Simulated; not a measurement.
# P2W2C3, PBE: a self-consistent calculation at fixed positions

Program: an electronic-structure code (development build), plane waves with its own PAW datasets. The cell is a known structure type with other elements put in, at an estimated volume. It was generated, and needn't be a real material.

## Input

Lengths are in Å, energies in eV and positions fractional. Keys for the starting density, mixing and convergence are left out.

```yaml
crystal:
  lattice:
    - [0.0, 3.145797, 0.0]
    - [5.560776, -1.572898, 0.0]
    - [2.116618, 0.0, -4.95994]
  atoms:
    - { symbol: P, position: [0.39147, 0.78294, 0.81937] }
    - { symbol: P, position: [0.60853, 0.21706, 0.18063] }
    - { symbol: W, position: [0.15766, 0.31532, 0.6741] }
    - { symbol: W, position: [0.84234, 0.68468, 0.3259] }
    - { symbol: C, position: [0.2512, 0.5024, 0.268] }
    - { symbol: C, position: [0.7488, 0.4976, 0.732] }
    - { symbol: C, position: [0.0, 0.0, 0.0] }
kpoints:
  mp_grid: { grid: [6, 4, 4], shift: [0.5, 0.5, 0.5] }
magnetization:
  spin_polarized: false
scf:
  occupations: { method: fermi_dirac }
  lower_state_search: "off"
hamiltonian:
  pseudopotentials: { kind: paw }
  xc: pbe
basis:
  ecutwfc: 420
```

## Result

- Free energy: -23024.0637 eV per cell, -3289.1520 eV per atom (its zero depends on the PAW datasets)
- Energy extrapolated to zero smearing: -23024.0094 eV per cell
- Valence electrons: 50
- k-points at the start of the run: 48
- Spin: not polarised

Electrons near each atom are the smooth valence density's integral over a sphere (radii in Å: P 1.39, W 1.40, C 1.06). The spheres may overlap, only waves up to 11 Å⁻¹ are summed, and the values aren't ionic charges.

| Atom | Electrons |
|---|---|
| P 1 | 4.18 |
| P 2 | 4.18 |
| W 3 | 13.43 |
| W 4 | 13.43 |
| C 5 | 4.19 |
| C 6 | 4.19 |
| C 7 | 4.03 |

Long-wave Fourier components of the smooth valence density, as its integral over the cell times exp(-iG·r), in electrons:

| h k l | d, Å | Re | Im |
|---|---|---|---|
| 0 1 0 | 5.114 | -10.7 | 0.00 |
| 0 0 1 | 4.960 | -4.57 | 0.00 |
| 0 1 1 | 4.568 | 19.7 | 0.00 |
| 0 1 -1 | 3.018 | -3.15 | 0.00 |
| 1 0 0 | 3.007 | 7.84 | 0.00 |
| 1 -1 0 | 3.007 | 7.84 | 0.00 |
| 0 2 1 | 2.756 | -5.25 | 0.00 |
| 1 0 1 | 2.714 | 5.00 | 0.00 |
| 1 -1 -1 | 2.714 | 4.99 | 0.00 |
| 0 1 2 | 2.683 | -2.59 | 0.00 |
| 0 2 0 | 2.557 | -4.09 | 0.00 |
| 0 0 2 | 2.480 | -9.61 | 0.00 |
| 1 0 -1 | 2.449 | -7.33 | 0.00 |
| 1 -1 1 | 2.449 | -7.32 | 0.00 |

This state isn't known to be the ground state.
